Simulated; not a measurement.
# Na2Te, HSE06: a self-consistent calculation at fixed positions

Program: an electronic-structure code (development build), plane waves with its own PAW datasets. The cell matches entry 1010877 of the Crystallography Open Database, at 1.000 times its volume per atom.

## Input

Lengths are in Å, energies in eV and positions fractional. Keys for the starting density, mixing and convergence are left out.

```yaml
crystal:
  lattice:
    - [0.0, 3.657274, 3.657274]
    - [3.657274, 0.0, 3.657274]
    - [3.657274, 3.657274, 0.0]
  atoms:
    - { symbol: Na, position: [0.25, 0.25, 0.25] }
    - { symbol: Na, position: [0.75, 0.75, 0.75] }
    - { symbol: Te, position: [0.0, 0.0, 0.0] }
kpoints:
  mp_grid: { grid: [3, 3, 3], shift: [0, 0, 0] }
magnetization:
  spin_polarized: false
scf:
  occupations: { method: fermi_dirac }
hamiltonian:
  pseudopotentials: { kind: paw }
  xc: hse06
basis:
  ecutwfc: 420
```

## Result

The hybrid ran on the mesh above. Its free energy and density were then corrected to a 4×4×4 mesh, by adding the change that a PBE run showed between the two meshes.

- Free energy: -9960.6048 eV per cell, -3320.2016 eV per atom (its zero depends on the PAW datasets)
- Valence electrons: 34
- k-points at the start of the run: 4
- Spin: not polarised

Electrons near each atom are the smooth valence density's integral over a sphere (radii in Å: Na 1.40, Te 1.40). The spheres may overlap, only waves up to 11 Å⁻¹ are summed, and the values aren't ionic charges.

| Atom | Electrons |
|---|---|
| Na 1 | 8.23 |
| Na 2 | 8.23 |
| Te 3 | 14.19 |

Long-wave Fourier components of the smooth valence density, as its integral over the cell times exp(-iG·r), in electrons:

| h k l | d, Å | Re | Im |
|---|---|---|---|
| 1 1 1 | 4.223 | 12.1 | 0.00 |
| 0 1 0 | 4.223 | 12.1 | 0.00 |
| 1 0 0 | 4.223 | 12.1 | 0.00 |
| 0 0 1 | 4.223 | 12.1 | 0.00 |
| 0 1 1 | 3.657 | -3.23 | 0.00 |
| 1 0 1 | 3.657 | -3.23 | 0.00 |
| 1 1 0 | 3.657 | -3.23 | 0.00 |
| 0 1 -1 | 2.586 | 20.5 | 0.00 |
| 1 0 -1 | 2.586 | 20.5 | 0.00 |
| 1 1 2 | 2.586 | 20.5 | 0.00 |
| 1 2 1 | 2.586 | 20.5 | 0.00 |
| 1 -1 0 | 2.586 | 20.5 | 0.00 |
| 2 1 1 | 2.586 | 20.5 | 0.00 |
| 0 2 1 | 2.205 | 6.67 | 0.00 |

This state isn't known to be the ground state.
